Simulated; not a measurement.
# Se4Sb2Tl2S, PBE: a self-consistent calculation at fixed positions

Program: an electronic-structure code (development build), plane waves with its own PAW datasets. The cell is a crystal's, with a point defect. It was generated, and needn't be a real material.

## Input

Lengths are in Å, energies in eV and positions fractional. Keys for the starting density, mixing and convergence are left out.

```yaml
crystal:
  lattice:
    - [4.374917, -0.055893, 0.014668]
    - [-0.060172, 4.639061, -0.018347]
    - [0.042108, -0.048925, 12.307817]
  atoms:
    - { symbol: Se, position: [0.000833, 0.504297, 0.2713] }
    - { symbol: Se, position: [0.49511, 0.498243, 0.767677] }
    - { symbol: Se, position: [0.012222, 0.493412, 0.727067] }
    - { symbol: Se, position: [0.51401, 0.490417, 0.229087] }
    - { symbol: Sb, position: [0.98797, 0.004142, 0.997389] }
    - { symbol: Sb, position: [0.503662, 0.007877, 0.499894] }
    - { symbol: Tl, position: [0.512104, 0.510097, 0.002819] }
    - { symbol: Tl, position: [0.995115, 0.511604, 0.502804] }
    - { symbol: S, position: [0.826643, 0.971606, 0.76288] }
kpoints:
  mp_grid: { grid: [4, 4, 2], shift: [0.0, 0.5, 0.0] }
magnetization:
  spin_polarized: false
scf:
  occupations: { method: fermi_dirac }
  lower_state_search: "off"
hamiltonian:
  pseudopotentials: { kind: paw }
  xc: pbe
basis:
  ecutwfc: 420
```

## Result

- Free energy: -58630.3907 eV per cell, -6514.4879 eV per atom (its zero depends on the PAW datasets)
- Energy extrapolated to zero smearing: -58630.2830 eV per cell
- Valence electrons: 126
- k-points at the start of the run: 16
- Spin: not polarised

Electrons near each atom are the smooth valence density's integral over a sphere (radii in Å: Se 1.40, Sb 1.40, Tl 1.40, S 1.32). The spheres may overlap, only waves up to 11 Å⁻¹ are summed, and the values aren't ionic charges.

| Atom | Electrons |
|---|---|
| Se 1 | 15.23 |
| Se 2 | 15.33 |
| Se 3 | 15.39 |
| Se 4 | 15.23 |
| Sb 5 | 12.91 |
| Sb 6 | 12.92 |
| Tl 7 | 11.24 |
| Tl 8 | 11.25 |
| S 9 | 5.19 |

Long-wave Fourier components of the smooth valence density, as its integral over the cell times exp(-iG·r), in electrons:

| h k l | d, Å | Re | Im |
|---|---|---|---|
| 0 0 1 | 12.307 | -0.11 | 5.89 |
| 0 0 2 | 6.154 | -12.7 | -0.36 |
| 0 1 0 | 4.638 | -45.0 | 0.04 |
| 1 0 0 | 4.374 | 1.72 | 5.36 |
| 0 1 -1 | 4.351 | 1.17 | -4.00 |
| 0 1 1 | 4.329 | 0.28 | 4.28 |
| 1 0 1 | 4.130 | -3.55 | 3.57 |
| 1 0 -1 | 4.113 | -1.64 | -0.54 |
| 0 0 3 | 4.102 | 0.34 | -3.14 |
| 0 1 -2 | 3.718 | 47.9 | -1.44 |
| 0 1 2 | 3.690 | 46.8 | 2.98 |
| 1 0 2 | 3.576 | -1.59 | 0.16 |
| 1 0 -2 | 3.554 | -0.94 | -1.55 |
| 1 -1 0 | 3.224 | 1.69 | 1.74 |

This state isn't known to be the ground state.
